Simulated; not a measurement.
# Nb, a composed functional: a self-consistent calculation at fixed positions

Program: an electronic-structure code (development build), plane waves with its own PAW datasets. The system is an isolated atom, molecule or cluster in a periodic box.

## Input

Lengths are in Å, energies in eV and positions fractional. Keys for the starting density, mixing and convergence are left out.

```yaml
crystal:
  lattice:
    - [8.488093, 0.0, 0.0]
    - [0.0, 8.855846, 0.0]
    - [0.0, 0.0, 8.837773]
  atoms:
    - { symbol: Nb, position: [0.5, 0.5, 0.5], spin: 5.0 }
kpoints:
  mp_grid: { grid: [1, 1, 1], shift: [0, 0, 0] }
magnetization:
  spin_polarized: true
scf:
  occupations: { method: fermi_dirac }
hamiltonian:
  pseudopotentials: { kind: paw }
  xc: { preset: r2scan0, exx: 0.124 }
basis:
  ecutwfc: 500
```

## Result

- Free energy: -4557.0577 eV per cell, -4557.0577 eV per atom (its zero depends on the PAW datasets)
- Energy extrapolated to zero smearing: -4557.0575 eV per cell
- Valence electrons: 13
- k-points at the start of the run: 1
- Spin: collinear
- Total spin moment of the cell: about 5.0 μB

Electrons near each atom are the smooth valence density's integral over a sphere (radii in Å: Nb 1.40). The spheres may overlap, only waves up to 11 Å⁻¹ are summed, and the values aren't ionic charges. The spin moments are the program's own, from other spheres that don't overlap.

| Atom | Electrons | Spin moment, μB |
|---|---|---|
| Nb 1 | 11.11 | 4.97 |

Long-wave Fourier components of the smooth valence density, as its integral over the cell times exp(-iG·r), in electrons:

| h k l | d, Å | Re | Im |
|---|---|---|---|
| 0 1 0 | 8.856 | -11.9 | 0.00 |
| 0 0 1 | 8.838 | -11.9 | 0.00 |
| 1 0 0 | 8.488 | -11.8 | 0.00 |
| 0 1 1 | 6.256 | 11.0 | 0.00 |
| 0 1 -1 | 6.256 | 10.8 | 0.00 |
| 1 1 0 | 6.128 | 10.9 | 0.00 |
| 1 -1 0 | 6.128 | 10.8 | 0.00 |
| 1 0 1 | 6.122 | 10.9 | 0.00 |
| 1 0 -1 | 6.122 | 10.8 | 0.00 |
| 1 1 1 | 5.036 | -10.2 | 0.00 |
| 1 1 -1 | 5.036 | -9.96 | 0.00 |
| 1 -1 1 | 5.036 | -9.96 | 0.00 |
| 1 -1 -1 | 5.036 | -9.95 | 0.00 |
| 0 2 0 | 4.428 | 9.39 | 0.00 |

This state isn't known to be the ground state.
